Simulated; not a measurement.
# Fe6P2, a composed functional: a self-consistent calculation at fixed positions

Program: an electronic-structure code (development build), plane waves with its own PAW datasets. The cell is a known structure type with other elements put in, then strained and with its atoms displaced. It was generated, and needn't be a real material.

## Input

Lengths are in Å, energies in eV and positions fractional. Keys for the starting density, mixing and convergence are left out.

```yaml
crystal:
  lattice:
    - [5.084241, -0.100362, 0.014586]
    - [-2.629036, 4.449589, 0.006182]
    - [0.011914, 0.012709, 4.223112]
  atoms:
    - { symbol: Fe, position: [0.872035, 0.674154, 0.276962] }
    - { symbol: Fe, position: [0.141389, 0.848043, 0.785968] }
    - { symbol: Fe, position: [0.321773, 0.16253, 0.216856] }
    - { symbol: Fe, position: [0.155854, 0.333717, 0.73548] }
    - { symbol: Fe, position: [0.845445, 0.128169, 0.258317] }
    - { symbol: Fe, position: [0.67389, 0.853923, 0.770594] }
    - { symbol: P, position: [0.318782, 0.665081, 0.279807] }
    - { symbol: P, position: [0.669448, 0.323897, 0.766825] }
kpoints:
  mp_grid: { grid: [4, 4, 4], shift: [0.0, 0.5, 0.5] }
magnetization:
  spin_polarized: false
scf:
  occupations: { method: methfessel_paxton, width: 0.2675 }
  lower_state_search: "off"
hamiltonian:
  pseudopotentials: { kind: paw }
  xc: { exchange: r2scan, correlation: pbe }
basis:
  ecutwfc: 500
```

## Result

- Free energy: -28424.8940 eV per cell, -3553.1118 eV per atom (its zero depends on the PAW datasets)
- Energy extrapolated to zero smearing: -28424.8810 eV per cell
- Valence electrons: 106
- k-points at the start of the run: 32
- Spin: not polarised

Electrons near each atom are the smooth valence density's integral over a sphere (radii in Å: Fe 1.40, P 1.39). The spheres may overlap, only waves up to 11 Å⁻¹ are summed, and the values aren't ionic charges.

| Atom | Electrons |
|---|---|
| Fe 1 | 16.09 |
| Fe 2 | 16.12 |
| Fe 3 | 16.07 |
| Fe 4 | 16.05 |
| Fe 5 | 16.09 |
| Fe 6 | 16.01 |
| P 7 | 4.87 |
| P 8 | 4.83 |

Long-wave Fourier components of the smooth valence density, as its integral over the cell times exp(-iG·r), in electrons:

| h k l | d, Å | Re | Im |
|---|---|---|---|
| 1 -1 0 | 4.477 | 13.6 | 0.42 |
| 0 1 0 | 4.397 | 16.6 | 0.71 |
| 1 0 0 | 4.326 | 18.3 | -1.09 |
| 0 0 1 | 4.223 | 3.09 | 0.03 |
| 1 -1 1 | 3.075 | -15.7 | -3.90 |
| 1 -1 -1 | 3.069 | 16.4 | -2.83 |
| 0 1 1 | 3.055 | -8.25 | -0.50 |
| 0 1 -1 | 3.036 | 17.8 | 1.29 |
| 1 0 1 | 3.034 | 10.1 | -4.79 |
| 1 0 -1 | 3.010 | -14.8 | -2.00 |
| 1 -2 0 | 2.584 | -16.3 | 5.20 |
| 2 -1 0 | 2.541 | -17.7 | -4.70 |
| 1 1 0 | 2.497 | -17.7 | 5.60 |
| 2 -2 0 | 2.238 | -39.9 | 1.48 |

This state isn't known to be the ground state.
